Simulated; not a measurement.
# CaP2Ni2, HSE06: a self-consistent calculation at fixed positions

Program: an electronic-structure code (development build), plane waves with its own PAW datasets. The cell is a known structure type with other elements put in, at an estimated volume. It was generated, and needn't be a real material.

## Input

Lengths are in Å, energies in eV and positions fractional. Keys for the starting density, mixing and convergence are left out.

```yaml
crystal:
  lattice:
    - [0.0, 3.949119, 0.0]
    - [3.949119, 0.0, 0.0]
    - [1.974559, 1.974559, -4.803372]
  atoms:
    - { symbol: Ca, position: [0.0, 0.0, 0.0] }
    - { symbol: P, position: [0.375, 0.375, 0.25] }
    - { symbol: P, position: [0.625, 0.625, 0.75] }
    - { symbol: Ni, position: [0.75, 0.25, 0.5] }
    - { symbol: Ni, position: [0.25, 0.75, 0.5] }
kpoints:
  mp_grid: { grid: [3, 3, 3], shift: [0, 0, 0] }
magnetization:
  spin_polarized: false
scf:
  occupations: { method: cold, width: 0.2561 }
hamiltonian:
  pseudopotentials: { kind: paw }
  xc: hse06
basis:
  ecutwfc: 420
```

## Result

The hybrid ran on the mesh above. Its free energy and density were then corrected to a 5×5×4 mesh, by adding the change that a PBE run showed between the two meshes.

- Free energy: -15009.5035 eV per cell, -3001.9007 eV per atom (its zero depends on the PAW datasets)
- Valence electrons: 56
- k-points at the start of the run: 6
- Spin: not polarised

Electrons near each atom are the smooth valence density's integral over a sphere (radii in Å: Ca 1.40, P 1.39, Ni 1.38). The spheres may overlap, only waves up to 11 Å⁻¹ are summed, and the values aren't ionic charges.

| Atom | Electrons |
|---|---|
| Ca 1 | 8.54 |
| P 2 | 4.79 |
| P 3 | 4.79 |
| Ni 4 | 18.00 |
| Ni 5 | 18.00 |

Long-wave Fourier components of the smooth valence density, as its integral over the cell times exp(-iG·r), in electrons:

| h k l | d, Å | Re | Im |
|---|---|---|---|
| 0 0 1 | 4.803 | -24.4 | 0.00 |
| 0 1 0 | 3.652 | 3.00 | 0.00 |
| 1 0 0 | 3.652 | 3.00 | 0.00 |
| 0 1 1 | 3.652 | 2.99 | 0.00 |
| 1 0 1 | 3.652 | 2.99 | 0.00 |
| 1 1 1 | 2.792 | -18.3 | 0.00 |
| 1 -1 0 | 2.792 | -18.3 | 0.00 |
| 0 1 2 | 2.487 | 6.14 | 0.00 |
| 0 1 -1 | 2.487 | 6.13 | 0.00 |
| 1 0 2 | 2.487 | 6.14 | 0.00 |
| 1 0 -1 | 2.487 | 6.13 | 0.00 |
| 1 1 0 | 2.414 | 28.8 | 0.00 |
| 1 1 2 | 2.414 | 28.8 | 0.00 |
| 1 -1 1 | 2.414 | 28.8 | 0.00 |

This state isn't known to be the ground state.
